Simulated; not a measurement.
# Ag2Ga2Se4, r2SCAN: a self-consistent calculation at fixed positions

Program: an electronic-structure code (development build), plane waves with its own PAW datasets. The cell is disordered. It was generated, and needn't be a real material.

## Input

Lengths are in Å, energies in eV and positions fractional. Keys for the starting density, mixing and convergence are left out.

```yaml
crystal:
  lattice:
    - [5.374753, 0.27042, -0.42142]
    - [0.689511, 6.044146, 0.610242]
    - [0.236904, -0.330426, 6.718428]
  atoms:
    - { symbol: Ag, position: [0.454239, 0.078303, 0.050835] }
    - { symbol: Ag, position: [0.958029, 0.975419, 0.788585] }
    - { symbol: Ga, position: [0.555716, 0.655991, 0.74912] }
    - { symbol: Ga, position: [0.92217, 0.881992, 0.335287] }
    - { symbol: Se, position: [0.08319, 0.454129, 0.693505] }
    - { symbol: Se, position: [0.2455, 0.579347, 0.091411] }
    - { symbol: Se, position: [0.455133, 0.090334, 0.515853] }
    - { symbol: Se, position: [0.696295, 0.465337, 0.365874] }
kpoints:
  mp_grid: { grid: [4, 3, 3], shift: [0.0, 0.5, 0.5] }
magnetization:
  spin_polarized: false
scf:
  occupations: { method: fermi_dirac }
  lower_state_search: "off"
hamiltonian:
  pseudopotentials: { kind: paw }
  xc: r2scan
basis:
  ecutwfc: 500
```

## Result

- Free energy: -44698.1414 eV per cell, -5587.2677 eV per atom (its zero depends on the PAW datasets)
- Energy extrapolated to zero smearing: -44698.0826 eV per cell
- Valence electrons: 128
- k-points at the start of the run: 19
- Spin: not polarised

Electrons near each atom are the smooth valence density's integral over a sphere (radii in Å: Ag 1.40, Ga 1.40, Se 1.40). The spheres may overlap, only waves up to 11 Å⁻¹ are summed, and the values aren't ionic charges.

| Atom | Electrons |
|---|---|
| Ag 1 | 17.76 |
| Ag 2 | 17.80 |
| Ga 3 | 11.56 |
| Ga 4 | 11.52 |
| Se 5 | 14.71 |
| Se 6 | 14.71 |
| Se 7 | 14.71 |
| Se 8 | 14.71 |

Long-wave Fourier components of the smooth valence density, as the integral over the cell of the density times exp(-iG·r), in electrons:

| h k l | d, Å | Re | Im |
|---|---|---|---|
| 0 0 1 | 6.710 | -2.67 | 9.27 |
| 0 1 0 | 6.029 | 5.46 | 4.01 |
| 1 0 0 | 5.326 | -6.07 | -2.83 |
| 0 1 1 | 4.632 | 3.08 | 8.65 |
| 0 1 -1 | 4.351 | 6.53 | 2.34 |
| 1 1 0 | 4.344 | -7.42 | 16.2 |
| 1 0 -1 | 4.287 | -7.28 | -32.3 |
| 1 0 1 | 4.065 | 0.59 | -5.47 |
| 1 -1 0 | 3.713 | 0.50 | -6.96 |
| 1 1 1 | 3.648 | 12.3 | 7.51 |
| 1 1 -1 | 3.645 | -3.88 | 14.4 |
| 1 -1 -1 | 3.360 | 16.1 | 4.41 |
| 0 0 2 | 3.355 | -9.21 | -2.45 |
| 1 -1 1 | 3.148 | -27.4 | 23.2 |

This state isn't known to be the ground state.
